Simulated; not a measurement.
# K2Sb2Nb2, r2SCAN0: a self-consistent calculation at fixed positions

Program: an electronic-structure code (development build), plane waves with its own PAW datasets. The cell is a known structure type with other elements put in, at an estimated volume. It was generated, and needn't be a real material.

## Input

Lengths are in Å, energies in eV and positions fractional. Keys for the starting density, mixing and convergence are left out.

```yaml
crystal:
  lattice:
    - [4.742884, 0.0, 0.0]
    - [0.0, 4.742884, 0.0]
    - [0.0, 0.0, 8.320795]
  atoms:
    - { symbol: K, position: [0.0, 0.5, 0.656] }
    - { symbol: K, position: [0.5, 0.0, 0.344] }
    - { symbol: Sb, position: [0.0, 0.5, 0.196] }
    - { symbol: Sb, position: [0.5, 0.0, 0.804] }
    - { symbol: Nb, position: [0.0, 0.0, 0.0] }
    - { symbol: Nb, position: [0.5, 0.5, 0.0] }
kpoints:
  mp_grid: { grid: [2, 2, 1], shift: [0, 0, 0] }
magnetization:
  spin_polarized: false
scf:
  occupations: { method: fermi_dirac }
hamiltonian:
  pseudopotentials: { kind: paw }
  xc: r2scan0
basis:
  ecutwfc: 500
```

## Result

The hybrid ran on the mesh above. Its free energy and density were then corrected to a 4×4×2 mesh, by adding the change that an r2SCAN run showed between the two meshes.

- Free energy: -25208.9738 eV per cell, -4201.4956 eV per atom (its zero depends on the PAW datasets)
- Valence electrons: 74
- k-points at the start of the run: 3
- Spin: not polarised

Electrons near each atom are the smooth valence density's integral over a sphere (radii in Å: K 1.40, Sb 1.40, Nb 1.40). The spheres may overlap, only waves up to 11 Å⁻¹ are summed, and the values aren't ionic charges.

| Atom | Electrons |
|---|---|
| K 1 | 7.84 |
| K 2 | 7.84 |
| Sb 3 | 13.28 |
| Sb 4 | 13.28 |
| Nb 5 | 11.06 |
| Nb 6 | 11.06 |

Long-wave Fourier components of the smooth valence density, as its integral over the cell times exp(-iG·r), in electrons:

| h k l | d, Å | Re | Im |
|---|---|---|---|
| 0 0 1 | 8.321 | 23.9 | 0.00 |
| 0 0 2 | 4.160 | -4.43 | 0.00 |
| 0 1 1 | 4.120 | 0.00 | 10.5 |
| 0 1 -1 | 4.120 | 0.00 | -10.5 |
| 1 0 1 | 4.120 | 0.00 | -10.5 |
| 1 0 -1 | 4.120 | 0.00 | 10.5 |
| 1 1 0 | 3.354 | -15.7 | 0.00 |
| 1 -1 0 | 3.354 | -15.7 | 0.00 |
| 0 1 2 | 3.128 | 0.00 | 21.1 |
| 0 1 -2 | 3.128 | 0.00 | -21.1 |
| 1 0 2 | 3.128 | 0.00 | -21.1 |
| 1 0 -2 | 3.128 | 0.00 | 21.1 |
| 1 1 1 | 3.111 | 13.6 | 0.00 |
| 1 1 -1 | 3.111 | 13.6 | 0.00 |

This state isn't known to be the ground state.
